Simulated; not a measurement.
# Sr2Ni2O4, r2SCAN +U: a self-consistent calculation at fixed positions

Program: an electronic-structure code (development build), plane waves with its own PAW datasets. The cell matches entry 2002309 of the Crystallography Open Database, at 1.046 times its volume per atom.

## Input

Lengths are in Å, energies in eV and positions fractional. Keys for the starting density, mixing and convergence are left out.

```yaml
crystal:
  lattice:
    - [1.81739395, 8.30388153, 0.0]
    - [1.81739395, -8.30388153, 0.0]
    - [0.0, 0.0, -3.97380469]
  atoms:
    - { symbol: Sr, position: [0.331, 0.669, 0.75] }
    - { symbol: Sr, position: [0.669, 0.331, 0.25] }
    - { symbol: Ni, position: [0.061, 0.939, 0.75] }
    - { symbol: Ni, position: [0.939, 0.061, 0.25] }
    - { symbol: O, position: [0.945, 0.055, 0.75] }
    - { symbol: O, position: [0.055, 0.945, 0.25] }
    - { symbol: O, position: [0.181, 0.819, 0.75] }
    - { symbol: O, position: [0.819, 0.181, 0.25] }
kpoints:
  mp_grid: { grid: [5, 5, 5], shift: [0.0, 0.0, 0.0] }
magnetization:
  spin_polarized: true
scf:
  occupations: { method: gaussian, width: 0.2005 }
hamiltonian:
  pseudopotentials: { kind: paw }
  xc: r2scan
  hubbard:
    projectors: all-electron-ortho-atomic
    sites: [{ species: Ni, l: d, u_eff: 3.69 }]
total_charge: -2
basis:
  ecutwfc: 500
```

## Result

- Free energy: -21058.9994 eV per cell, -2632.3749 eV per atom (its zero depends on the PAW datasets)
- Energy extrapolated to zero smearing: -21058.9990 eV per cell
- Valence electrons: 82
- k-points at the start of the run: 27
- Spin: collinear
- Total spin moment of the cell: about 2.0 μB

Electrons near each atom are the smooth valence density's integral over a sphere (radii in Å: Sr 1.40, Ni 1.38, O 0.95). The spheres may overlap, only waves up to 11 Å⁻¹ are summed, and the values aren't ionic charges. The spin moments are the program's own, from other spheres that don't overlap.

| Atom | Electrons | Spin moment, μB |
|---|---|---|
| Sr 1 | 8.22 | 0.00 |
| Sr 2 | 8.22 | 0.00 |
| Ni 3 | 18.13 | 0.96 |
| Ni 4 | 18.13 | 0.96 |
| O 5 | 5.79 | 0.06 |
| O 6 | 5.79 | 0.06 |
| O 7 | 5.71 | 0.02 |
| O 8 | 5.71 | 0.02 |

Long-wave Fourier components of the smooth valence density, as its integral over the cell times exp(-iG·r), in electrons:

| h k l | d, Å | Re | Im |
|---|---|---|---|
| 1 -1 0 | 8.304 | 17.2 | 0.00 |
| 2 -2 0 | 4.152 | -4.31 | 0.00 |
| 1 -1 1 | 3.584 | 12.1 | 0.00 |
| 1 -1 -1 | 3.584 | -12.1 | 0.00 |
| 0 1 0 | 3.551 | 35.2 | 0.00 |
| 1 0 0 | 3.551 | 35.2 | 0.00 |
| 1 -2 0 | 3.038 | 16.3 | 0.00 |
| 2 -1 0 | 3.038 | 16.3 | 0.00 |
| 2 -2 1 | 2.871 | 17.1 | 0.00 |
| 2 -2 -1 | 2.871 | -17.1 | 0.00 |
| 3 -3 0 | 2.768 | -6.11 | 0.00 |
| 0 1 1 | 2.648 | -21.3 | 0.00 |
| 0 1 -1 | 2.648 | 21.3 | 0.00 |
| 1 0 1 | 2.648 | 21.3 | 0.00 |

This state isn't known to be the ground state.
